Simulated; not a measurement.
# Cd2Yb4Se8, LDA: a self-consistent calculation at fixed positions

Program: an electronic-structure code (development build), plane waves with its own PAW datasets. The cell is strained, with displaced atoms. It was generated, and needn't be a real material.

## Input

Lengths are in Å, energies in eV and positions fractional. Keys for the starting density, mixing and convergence are left out.

```yaml
crystal:
  lattice:
    - [0.004201, 5.713841, 5.749066]
    - [5.76617, 0.053942, 5.699326]
    - [5.984031, 5.881962, -0.16392]
  atoms:
    - { symbol: Cd, position: [0.98142, 0.987431, 0.025882] }
    - { symbol: Cd, position: [0.248886, 0.199468, 0.280769] }
    - { symbol: Yb, position: [0.60633, 0.655367, 0.595041] }
    - { symbol: Yb, position: [0.120506, 0.641351, 0.64219] }
    - { symbol: Yb, position: [0.611488, 0.595142, 0.128566] }
    - { symbol: Yb, position: [0.644724, 0.123747, 0.60588] }
    - { symbol: Se, position: [0.387381, 0.3707, 0.377527] }
    - { symbol: Se, position: [0.397344, 0.86264, 0.886469] }
    - { symbol: Se, position: [0.381932, 0.424518, 0.855746] }
    - { symbol: Se, position: [0.886358, 0.38495, 0.862019] }
    - { symbol: Se, position: [0.825885, 0.405585, 0.383201] }
    - { symbol: Se, position: [0.886342, 0.874129, 0.873418] }
    - { symbol: Se, position: [0.334843, 0.890864, 0.389727] }
    - { symbol: Se, position: [0.85716, 0.867273, 0.397696] }
kpoints:
  mp_grid: { grid: [3, 3, 3], shift: [0.5, 0.5, 0.0] }
magnetization:
  spin_polarized: false
scf:
  occupations: { method: fermi_dirac, width: 0.0105 }
  lower_state_search: "off"
hamiltonian:
  pseudopotentials: { kind: paw }
  xc: lda
basis:
  ecutwfc: 420
```

## Result

- Free energy: -113558.3104 eV per cell, -8111.3079 eV per atom (its zero depends on the PAW datasets)
- Energy extrapolated to zero smearing: -113558.3071 eV per cell
- Valence electrons: 264
- k-points at the start of the run: 14
- Spin: not polarised

Electrons near each atom are the smooth valence density's integral over a sphere (radii in Å: Cd 1.40, Yb 1.40, Se 1.40). The spheres may overlap, only waves up to 11 Å⁻¹ are summed, and the values aren't ionic charges.

| Atom | Electrons |
|---|---|
| Cd 1 | 18.80 |
| Cd 2 | 19.11 |
| Yb 3 | 22.11 |
| Yb 4 | 22.06 |
| Yb 5 | 22.09 |
| Yb 6 | 22.03 |
| Se 7 | 15.07 |
| Se 8 | 15.02 |
| Se 9 | 14.98 |
| Se 10 | 15.00 |
| Se 11 | 15.11 |
| Se 12 | 15.09 |
| Se 13 | 15.65 |
| Se 14 | 15.12 |

Long-wave Fourier components of the smooth valence density, as its integral over the cell times exp(-iG·r), in electrons:

| h k l | d, Å | Re | Im |
|---|---|---|---|
| 0 0 1 | 6.927 | -23.9 | 10.8 |
| 1 1 1 | 6.673 | -15.5 | -11.8 |
| 1 0 0 | 6.665 | -16.1 | 16.5 |
| 0 1 0 | 6.592 | -9.87 | 22.4 |
| 0 1 1 | 5.867 | -14.1 | -3.47 |
| 1 1 0 | 5.803 | 14.2 | -2.29 |
| 1 0 1 | 5.767 | 8.05 | 3.91 |
| 1 0 -1 | 4.202 | 31.0 | -7.42 |
| 1 1 2 | 4.192 | 31.9 | -14.1 |
| 0 1 -1 | 4.129 | 29.6 | 8.27 |
| 1 2 1 | 4.053 | 25.3 | 7.49 |
| 2 1 1 | 4.053 | 30.9 | 9.85 |
| 1 -1 0 | 4.038 | 31.9 | -6.24 |
| 0 1 2 | 3.609 | 46.1 | 35.5 |

This state isn't known to be the ground state.
